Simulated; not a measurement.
# Fe2Cr4O8, PBE +U: a self-consistent calculation at fixed positions

Program: an electronic-structure code (development build), plane waves with its own PAW datasets. The cell is a known structure type with other elements put in, at an estimated volume. It was generated, and needn't be a real material.

## Input

Lengths are in Å, energies in eV and positions fractional. Keys for the starting density, mixing and convergence are left out.

```yaml
crystal:
  lattice:
    - [0.0, 5.55993645, 0.0]
    - [5.55993645, 0.0, 0.0]
    - [2.77996822, 2.77996822, -4.48720489]
  atoms:
    - { symbol: Fe, position: [0.0, 0.0, 0.0] }
    - { symbol: Fe, position: [0.75, 0.25, 0.5] }
    - { symbol: Cr, position: [0.875, 0.625, 0.75] }
    - { symbol: Cr, position: [0.375, 0.625, 0.25] }
    - { symbol: Cr, position: [0.375, 0.625, 0.75] }
    - { symbol: Cr, position: [0.375, 0.125, 0.25] }
    - { symbol: O, position: [0.613, 0.386, 0.228] }
    - { symbol: O, position: [0.136, 0.409, 0.728] }
    - { symbol: O, position: [0.159, 0.386, 0.228] }
    - { symbol: O, position: [0.136, 0.863, 0.728] }
    - { symbol: O, position: [0.137, 0.864, 0.272] }
    - { symbol: O, position: [0.614, 0.387, 0.772] }
    - { symbol: O, position: [0.591, 0.864, 0.272] }
    - { symbol: O, position: [0.614, 0.841, 0.772] }
kpoints:
  mp_grid: { grid: [4, 4, 4], shift: [0.0, 0.0, 0.0] }
magnetization:
  spin_polarized: true
scf:
  occupations: { method: fermi_dirac }
hamiltonian:
  pseudopotentials: { kind: paw }
  xc: pbe
  hubbard:
    projectors: all-electron-ortho-atomic
    sites:
      - { species: Cr, l: d, u: 6.15, j: 0.81 }
      - { species: Fe, l: d, u: 1.97, j: 0.99 }
basis:
  ecutwfc: 420
```

## Result

- Free energy: -27001.6117 eV per cell, -1928.6865 eV per atom (its zero depends on the PAW datasets)
- Energy extrapolated to zero smearing: -27001.5671 eV per cell
- Valence electrons: 136
- k-points at the start of the run: 36 (the crystal's symmetry wasn't imposed)
- Spin: collinear
- Total spin moment of the cell: about -4.0 μB

Electrons near each atom are the smooth valence density's integral over a sphere (radii in Å: Fe 1.40, Cr 1.40, O 0.95). The spheres may overlap, only waves up to 11 Å⁻¹ are summed, and the values aren't ionic charges. The spin moments are the program's own, from other spheres that don't overlap.

| Atom | Electrons | Spin moment, μB |
|---|---|---|
| Fe 1 | 15.94 | 3.12 |
| Fe 2 | 15.94 | 3.12 |
| Cr 3 | 14.54 | -2.29 |
| Cr 4 | 14.54 | -2.29 |
| Cr 5 | 14.54 | -2.29 |
| Cr 6 | 14.54 | -2.29 |
| O 7 | 5.86 | 0.05 |
| O 8 | 5.86 | 0.05 |
| O 9 | 5.86 | 0.05 |
| O 10 | 5.86 | 0.05 |
| O 11 | 5.86 | 0.05 |
| O 12 | 5.86 | 0.05 |
| O 13 | 5.86 | 0.05 |
| O 14 | 5.86 | 0.05 |

Long-wave Fourier components of the smooth valence density, as its integral over the cell times exp(-iG·r), in electrons:

| h k l | d, Å | Re | Im |
|---|---|---|---|
| 0 1 0 | 4.726 | -5.91 | 5.91 |
| 1 0 0 | 4.726 | -5.91 | -5.91 |
| 0 1 1 | 4.726 | -5.91 | -5.91 |
| 1 0 1 | 4.726 | -5.91 | 5.91 |
| 1 1 0 | 2.957 | 23.2 | 0.00 |
| 1 -1 1 | 2.957 | 23.2 | 0.00 |
| 1 -1 -1 | 2.957 | 23.2 | 0.00 |
| 1 1 2 | 2.957 | 23.2 | 0.00 |
| 0 2 1 | 2.780 | 22.3 | 0.00 |
| 2 0 1 | 2.780 | 22.3 | 0.00 |
| 0 1 -1 | 2.634 | 21.9 | 21.9 |
| 1 0 -1 | 2.634 | 21.9 | -21.9 |
| 0 1 2 | 2.634 | 21.9 | -21.9 |
| 1 0 2 | 2.634 | 21.9 | 21.9 |

This state isn't known to be the ground state.
